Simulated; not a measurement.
# Sr2Co4, PBE: a self-consistent calculation at fixed positions

Program: an electronic-structure code (development build), plane waves with its own PAW datasets. The cell is a known structure type with other elements put in, then strained and with its atoms displaced. It was generated, and needn't be a real material.

## Input

Lengths are in Å, energies in eV and positions fractional. Keys for the starting density, mixing and convergence are left out.

```yaml
crystal:
  lattice:
    - [-2.28889, 3.802185, 3.855254]
    - [4.600872, -0.008553, 0.022638]
    - [2.274939, 3.778927, -3.840596]
  atoms:
    - { symbol: Sr, position: [0.29622, 0.049516, 0.206742] }
    - { symbol: Sr, position: [0.701748, 0.955936, 0.800002] }
    - { symbol: Co, position: [0.275993, 0.33079, 0.611033] }
    - { symbol: Co, position: [0.903562, 0.328798, 0.234381] }
    - { symbol: Co, position: [0.733981, 0.659645, 0.39328] }
    - { symbol: Co, position: [0.103788, 0.674924, 0.770415] }
kpoints:
  mp_grid: { grid: [4, 5, 4], shift: [0.0, 0.0, 0.5] }
magnetization:
  spin_polarized: false
scf:
  occupations: { method: cold, width: 0.1084 }
  lower_state_search: "off"
hamiltonian:
  pseudopotentials: { kind: paw }
  xc: pbe
basis:
  ecutwfc: 420
```

## Result

- Free energy: -27588.2725 eV per cell, -4598.0454 eV per atom (its zero depends on the PAW datasets)
- Energy extrapolated to zero smearing: -27588.2642 eV per cell
- Valence electrons: 88
- k-points at the start of the run: 40
- Spin: not polarised

Electrons near each atom are the smooth valence density's integral over a sphere (radii in Å: Sr 1.40, Co 1.39). The spheres may overlap, only waves up to 11 Å⁻¹ are summed, and the values aren't ionic charges.

| Atom | Electrons |
|---|---|
| Sr 1 | 8.07 |
| Sr 2 | 8.07 |
| Co 3 | 16.22 |
| Co 4 | 16.23 |
| Co 5 | 16.22 |
| Co 6 | 16.23 |

Long-wave Fourier components of the smooth valence density, as its integral over the cell times exp(-iG·r), in electrons:

| h k l | d, Å | Re | Im |
|---|---|---|---|
| 1 0 0 | 5.419 | 16.5 | -0.48 |
| 0 0 1 | 5.398 | -16.0 | 0.18 |
| 0 1 0 | 3.969 | -16.0 | -0.48 |
| 1 -1 0 | 3.940 | 0.55 | -1.31 |
| 1 -1 -1 | 3.935 | -16.8 | 1.09 |
| 0 1 1 | 3.927 | 0.20 | 1.15 |
| 1 0 -1 | 3.859 | -18.6 | 0.65 |
| 1 0 1 | 3.791 | 27.4 | -1.46 |
| 1 1 0 | 2.767 | -20.0 | -0.04 |
| 0 1 -1 | 2.766 | 21.0 | -0.06 |
| 2 -1 -1 | 2.748 | -22.8 | 1.28 |
| 1 -1 1 | 2.743 | -22.8 | 1.50 |
| 1 1 1 | 2.740 | -25.8 | 1.33 |
| 1 -1 -2 | 2.738 | 18.3 | 0.80 |

This state isn't known to be the ground state.
